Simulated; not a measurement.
# Ba2CaWI6, PBE: a self-consistent calculation at fixed positions

Program: an electronic-structure code (development build), plane waves with its own PAW datasets. The cell is a known structure type with other elements put in, then strained and with its atoms displaced. It was generated, and needn't be a real material.

## Input

Lengths are in Å, energies in eV and positions fractional. Keys for the starting density, mixing and convergence are left out.

```yaml
crystal:
  lattice:
    - [0.069724, 8.034192, -0.046968]
    - [7.747459, 0.069724, 0.417618]
    - [3.613124, 4.085188, -5.485054]
  atoms:
    - { symbol: Ba, position: [0.748037, 0.26634, 0.478163] }
    - { symbol: Ba, position: [0.256155, 0.763023, 0.464669] }
    - { symbol: Ca, position: [0.983828, 0.012168, 0.000683] }
    - { symbol: W, position: [0.488391, 0.469968, 0.013447] }
    - { symbol: I, position: [0.293939, 0.294866, 0.419829] }
    - { symbol: I, position: [0.755047, 0.759382, 0.517891] }
    - { symbol: I, position: [0.275302, 0.264844, 0.011174] }
    - { symbol: I, position: [0.257234, 0.703283, 0.006823] }
    - { symbol: I, position: [0.719783, 0.753096, 0.977083] }
    - { symbol: I, position: [0.756627, 0.284519, 0.981435] }
kpoints:
  mp_grid: { grid: [3, 3, 3], shift: [0.5, 0.5, 0.5] }
magnetization:
  spin_polarized: false
scf:
  occupations: { method: fermi_dirac }
  lower_state_search: "off"
hamiltonian:
  pseudopotentials: { kind: paw }
  xc: pbe
basis:
  ecutwfc: 420
```

## Result

- Free energy: -69182.2590 eV per cell, -6918.2259 eV per atom (its zero depends on the PAW datasets)
- Energy extrapolated to zero smearing: -69182.2196 eV per cell
- Valence electrons: 146
- k-points at the start of the run: 14
- Spin: not polarised

Electrons near each atom are the smooth valence density's integral over a sphere (radii in Å: Ba 1.40, Ca 1.40, W 1.40, I 1.40). The spheres may overlap, only waves up to 11 Å⁻¹ are summed, and the values aren't ionic charges.

| Atom | Electrons |
|---|---|
| Ba 1 | 7.29 |
| Ba 2 | 7.29 |
| Ca 3 | 8.50 |
| W 4 | 13.32 |
| I 5 | 15.42 |
| I 6 | 15.18 |
| I 7 | 15.36 |
| I 8 | 15.23 |
| I 9 | 15.20 |
| I 10 | 15.28 |

Long-wave Fourier components of the smooth valence density, as its integral over the cell times exp(-iG·r), in electrons:

| h k l | d, Å | Re | Im |
|---|---|---|---|
| 0 1 0 | 6.709 | -15.7 | -2.64 |
| 1 0 1 | 6.587 | -20.3 | 0.25 |
| 1 0 0 | 6.505 | -12.9 | 0.43 |
| 0 1 1 | 6.077 | -17.9 | -2.28 |
| 0 0 1 | 5.646 | 36.5 | -6.76 |
| 1 1 1 | 5.617 | 35.2 | -1.51 |
| 1 -1 0 | 5.513 | 35.1 | 3.80 |
| 1 1 0 | 4.124 | 3.35 | 10.5 |
| 1 -1 1 | 4.123 | 3.54 | 0.56 |
| 2 0 1 | 4.016 | 4.01 | 0.53 |
| 0 2 1 | 3.857 | 3.37 | -2.52 |
| 1 1 2 | 3.853 | 4.84 | 2.86 |
| 1 -1 -1 | 3.787 | 3.18 | 7.75 |
| 0 1 -1 | 3.533 | 0.17 | -6.25 |

This state isn't known to be the ground state.
